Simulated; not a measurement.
# CH3, r2SCAN: a self-consistent calculation at fixed positions

Program: an electronic-structure code (development build), plane waves with its own PAW datasets. The system is an isolated atom, molecule or cluster in a periodic box.

## Input

Lengths are in Å, energies in eV and positions fractional. Keys for the starting density, mixing and convergence are left out.

```yaml
crystal:
  lattice:
    - [9.072908, 0.0, 0.0]
    - [0.0, 8.745712, 0.0]
    - [0.0, 0.0, 8.941985]
  atoms:
    - { symbol: C, position: [0.542963269, 0.491901132, 0.503435998], spin: 1.0 }
    - { symbol: H, position: [0.499782081, 0.560826805, 0.592528376], spin: 0.0 }
    - { symbol: H, position: [0.432863739, 0.43197263, 0.469482353], spin: 0.0 }
    - { symbol: H, position: [0.567136261, 0.56802737, 0.407471624], spin: 0.0 }
kpoints:
  mp_grid: { grid: [1, 1, 1], shift: [0.0, 0.0, 0.0] }
magnetization:
  spin_polarized: true
scf:
  occupations: { method: fermi_dirac, width: 0.0622 }
hamiltonian:
  pseudopotentials: { kind: paw }
  xc: r2scan
basis:
  ecutwfc: 500
```

## Result

- Free energy: -297.6528 eV per cell, -74.4132 eV per atom (its zero depends on the PAW datasets)
- Energy extrapolated to zero smearing: -297.6528 eV per cell
- Valence electrons: 7
- k-points at the start of the run: 1
- Spin: collinear
- Total spin moment of the cell: about 1.0 μB

Electrons near each atom are the smooth valence density's integral over a sphere (radii in Å: C 1.06, H 0.66). The spheres may overlap, only waves up to 11 Å⁻¹ are summed, and the values aren't ionic charges. The spin moments are the program's own, from other spheres that don't overlap.

| Atom | Electrons | Spin moment, μB |
|---|---|---|
| C 1 | 4.10 | 0.18 |
| H 2 | 0.90 | 0.00 |
| H 3 | 0.79 | 0.00 |
| H 4 | 0.85 | 0.00 |

Long-wave Fourier components of the smooth valence density, as its integral over the cell times exp(-iG·r), in electrons:

| h k l | d, Å | Re | Im |
|---|---|---|---|
| 1 0 0 | 9.073 | -6.31 | 1.06 |
| 0 0 1 | 8.942 | -6.29 | -0.08 |
| 0 1 0 | 8.746 | -6.34 | 0.11 |
| 1 0 1 | 6.369 | 5.76 | -0.90 |
| 1 0 -1 | 6.369 | 5.57 | -0.97 |
| 1 1 0 | 6.297 | 5.48 | -1.10 |
| 1 -1 0 | 6.297 | 5.96 | -0.87 |
| 0 1 1 | 6.252 | 5.66 | 0.04 |
| 0 1 -1 | 6.252 | 5.76 | -0.08 |
| 1 1 1 | 5.148 | -4.97 | 0.98 |
| 1 1 -1 | 5.148 | -4.92 | 0.83 |
| 1 -1 1 | 5.148 | -5.51 | 0.73 |
| 1 -1 -1 | 5.148 | -5.22 | 0.94 |
| 2 0 0 | 4.537 | 4.62 | -1.66 |

This state isn't known to be the ground state.
